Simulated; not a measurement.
# K2PbAlF6, a composed functional: a self-consistent calculation at fixed positions

Program: an electronic-structure code (development build), plane waves with its own PAW datasets. The cell is a known structure type with other elements put in, at an estimated volume. It was generated, and needn't be a real material.

## Input

Lengths are in Å, energies in eV and positions fractional. Keys for the starting density, mixing and convergence are left out.

```yaml
crystal:
  lattice:
    - [0.0, 4.103749, 4.103749]
    - [4.103749, 0.0, 4.103749]
    - [4.103749, 4.103749, 0.0]
  atoms:
    - { symbol: K, position: [0.25, 0.25, 0.25] }
    - { symbol: K, position: [0.75, 0.75, 0.75] }
    - { symbol: Pb, position: [0.5, 0.5, 0.5] }
    - { symbol: Al, position: [0.0, 0.0, 0.0] }
    - { symbol: F, position: [0.7689, 0.2311, 0.2311] }
    - { symbol: F, position: [0.2311, 0.7689, 0.2311] }
    - { symbol: F, position: [0.2311, 0.7689, 0.7689] }
    - { symbol: F, position: [0.7689, 0.2311, 0.7689] }
    - { symbol: F, position: [0.2311, 0.2311, 0.7689] }
    - { symbol: F, position: [0.7689, 0.7689, 0.2311] }
kpoints:
  mp_grid: { grid: [4, 4, 4], shift: [0.0, 0.0, 0.0] }
magnetization:
  spin_polarized: false
scf:
  occupations: { method: fermi_dirac, width: 0.0445 }
  lower_state_search: "off"
hamiltonian:
  pseudopotentials: { kind: paw }
  xc:
    exchange: { pbe: { weight: 1.0, kappa: 0.771, mu: 0.1142 } }
    correlation: { pbe: { weight: 1.0, beta: 0.086 } }
basis:
  ecutwfc: 420
```

## Result

- Free energy: -20032.4386 eV per cell, -2003.2439 eV per atom (its zero depends on the PAW datasets)
- Energy extrapolated to zero smearing: -20032.4247 eV per cell
- Valence electrons: 77
- k-points at the start of the run: 8
- Spin: not polarised

Electrons near each atom are the smooth valence density's integral over a sphere (radii in Å: K 1.40, Pb 1.40, Al 1.40, F 0.96). The spheres may overlap, only waves up to 11 Å⁻¹ are summed, and the values aren't ionic charges.

| Atom | Electrons |
|---|---|
| K 1 | 7.86 |
| K 2 | 7.86 |
| Pb 3 | 12.30 |
| Al 4 | 3.58 |
| F 5 | 6.75 |
| F 6 | 6.75 |
| F 7 | 6.75 |
| F 8 | 6.75 |
| F 9 | 6.75 |
| F 10 | 6.75 |

Long-wave Fourier components of the smooth valence density, as its integral over the cell times exp(-iG·r), in electrons:

| h k l | d, Å | Re | Im |
|---|---|---|---|
| 0 0 1 | 4.739 | -4.58 | 0.00 |
| 0 1 0 | 4.739 | -4.58 | 0.00 |
| 1 0 0 | 4.739 | -4.58 | 0.00 |
| 1 1 1 | 4.739 | -4.58 | 0.00 |
| 0 1 1 | 4.104 | 10.8 | 0.00 |
| 1 0 1 | 4.104 | 10.8 | 0.00 |
| 1 1 0 | 4.104 | 10.8 | 0.00 |
| 0 1 -1 | 2.902 | 7.21 | 0.00 |
| 1 0 -1 | 2.902 | 7.21 | 0.00 |
| 1 1 2 | 2.902 | 7.21 | 0.00 |
| 1 2 1 | 2.902 | 7.21 | 0.00 |
| 1 -1 0 | 2.902 | 7.21 | 0.00 |
| 2 1 1 | 2.902 | 7.21 | 0.00 |
| 0 1 2 | 2.475 | -7.00 | 0.00 |

This state isn't known to be the ground state.
